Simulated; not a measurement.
# As2Cs2H4O8, a composed functional: a self-consistent calculation at fixed positions

Program: an electronic-structure code (development build), plane waves with its own PAW datasets. The cell matches entry 1530078 of the Crystallography Open Database, at 1.036 times its volume per atom.

## Input

Lengths are in Å, energies in eV and positions fractional. Keys for the starting density, mixing and convergence are left out.

```yaml
crystal:
  lattice:
    - [0.0, 5.617658, 3.981894]
    - [0.0, -5.617658, 3.981894]
    - [5.826618, 0.0, -3.981894]
  atoms:
    - { symbol: As, position: [0.0, 0.0, 0.0] }
    - { symbol: As, position: [0.75, 0.25, 0.5] }
    - { symbol: Cs, position: [0.4877, 0.4877, 0.0] }
    - { symbol: Cs, position: [0.2377, 0.7377, 0.5] }
    - { symbol: H, position: [0.0057, 0.6463, 0.9194] }
    - { symbol: H, position: [0.7269, 0.0863, 0.0806] }
    - { symbol: H, position: [0.8363, 0.9769, 0.5806] }
    - { symbol: H, position: [0.3963, 0.2557, 0.4194] }
    - { symbol: O, position: [0.2167, 0.2729, 0.2388] }
    - { symbol: O, position: [0.0341, 0.9779, 0.7612] }
    - { symbol: O, position: [0.7279, 0.2841, 0.2612] }
    - { symbol: O, position: [0.0229, 0.4667, 0.7388] }
    - { symbol: O, position: [0.0244, 0.7852, 0.0554] }
    - { symbol: O, position: [0.7298, 0.969, 0.9446] }
    - { symbol: O, position: [0.719, 0.9798, 0.4446] }
    - { symbol: O, position: [0.5352, 0.2744, 0.5554] }
kpoints:
  mp_grid: { grid: [3, 3, 3], shift: [0.0, 0.0, 0.5] }
magnetization:
  spin_polarized: false
scf:
  occupations: { method: gaussian, width: 0.0451 }
  lower_state_search: "off"
hamiltonian:
  pseudopotentials: { kind: paw }
  xc: { exchange: b88, correlation: none }
basis:
  ecutwfc: 420
```

## Result

- Free energy: -25421.9348 eV per cell, -1588.8709 eV per atom (its zero depends on the PAW datasets)
- Energy extrapolated to zero smearing: -25421.9348 eV per cell
- Valence electrons: 100
- k-points at the start of the run: 8
- Spin: not polarised

Electrons near each atom are the smooth valence density's integral over a sphere (radii in Å: As 1.40, Cs 1.40, H 0.66, O 0.95). The spheres may overlap, only waves up to 11 Å⁻¹ are summed, and the values aren't ionic charges.

| Atom | Electrons |
|---|---|
| As 1 | 16.40 |
| As 2 | 16.40 |
| Cs 3 | 6.68 |
| Cs 4 | 6.68 |
| H 5 | 0.90 |
| H 6 | 0.90 |
| H 7 | 0.90 |
| H 8 | 0.90 |
| O 9 | 5.70 |
| O 10 | 5.70 |
| O 11 | 5.70 |
| O 12 | 5.70 |
| O 13 | 5.91 |
| O 14 | 5.91 |
| O 15 | 5.91 |
| O 16 | 5.91 |

Long-wave Fourier components of the smooth valence density, as its integral over the cell times exp(-iG·r), in electrons:

| h k l | d, Å | Re | Im |
|---|---|---|---|
| 0 1 0 | 5.675 | 16.4 | -17.2 |
| 0 1 -1 | 5.675 | 17.2 | 16.4 |
| 1 0 0 | 5.675 | 17.2 | 16.4 |
| 1 0 -1 | 5.675 | 16.4 | -17.2 |
| 1 -1 1 | 4.044 | 33.6 | 0.00 |
| 1 -1 -1 | 4.044 | 33.6 | 0.00 |
| 0 1 1 | 3.334 | 2.29 | 17.3 |
| 0 1 -2 | 3.334 | 17.3 | -2.29 |
| 1 0 1 | 3.334 | 17.3 | -2.29 |
| 1 0 -2 | 3.334 | 2.29 | 17.3 |
| 1 1 0 | 3.288 | 27.7 | 19.4 |
| 1 1 -2 | 3.288 | 27.7 | 19.4 |
| 1 -2 0 | 3.254 | 17.3 | -1.28 |
| 1 -2 1 | 3.254 | 1.28 | 17.3 |

This state isn't known to be the ground state.
